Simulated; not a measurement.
# F, a composed functional: a self-consistent calculation at fixed positions

Program: an electronic-structure code (development build), plane waves with its own PAW datasets. The system is an isolated atom, molecule or cluster in a periodic box.

## Input

Lengths are in Å, energies in eV and positions fractional. Keys for the starting density, mixing and convergence are left out.

```yaml
crystal:
  lattice:
    - [8.511945, 0.0, 0.0]
    - [0.0, 8.733617, 0.0]
    - [0.0, 0.0, 8.818813]
  atoms:
    - { symbol: F, position: [0.25994, 0.554446, 0.126883] }
kpoints:
  mp_grid: { grid: [1, 1, 1], shift: [0.0, 0.0, 0.0] }
magnetization:
  spin_polarized: false
scf:
  occupations: { method: fermi_dirac }
  lower_state_search: "off"
hamiltonian:
  pseudopotentials: { kind: paw }
  xc: { exchange: { pbe: 0.71, rpbe: 0.29 }, correlation: lda }
basis:
  ecutwfc: 420
```

## Result

- Free energy: -814.1458 eV per cell, -814.1458 eV per atom (its zero depends on the PAW datasets)
- Energy extrapolated to zero smearing: -814.0106 eV per cell
- Valence electrons: 7
- k-points at the start of the run: 1
- Spin: not polarised

Electrons near each atom are the smooth valence density's integral over a sphere (radii in Å: F 0.96). The spheres may overlap, only waves up to 11 Å⁻¹ are summed, and the values aren't ionic charges.

| Atom | Electrons |
|---|---|
| F 1 | 6.24 |

Long-wave Fourier components of the smooth valence density, as its integral over the cell times exp(-iG·r), in electrons:

| h k l | d, Å | Re | Im |
|---|---|---|---|
| 0 0 1 | 8.819 | 4.72 | -4.83 |
| 0 1 0 | 8.734 | -6.36 | 2.26 |
| 1 0 0 | 8.512 | -0.42 | -6.72 |
| 0 1 1 | 6.205 | -2.73 | 5.92 |
| 0 1 -1 | 6.205 | -5.85 | -2.87 |
| 1 0 1 | 6.125 | -4.93 | -4.24 |
| 1 0 -1 | 6.125 | 4.36 | -4.83 |
| 1 1 0 | 6.096 | 2.56 | 5.98 |
| 1 -1 0 | 6.096 | -1.79 | 6.25 |
| 1 1 1 | 5.014 | 5.86 | 2.26 |
| 1 1 -1 | 5.014 | -2.40 | 5.80 |
| 1 -1 1 | 5.014 | 3.11 | 5.46 |
| 1 -1 -1 | 5.014 | -5.53 | 2.98 |
| 0 0 2 | 4.409 | -0.14 | -6.09 |

This state isn't known to be the ground state.
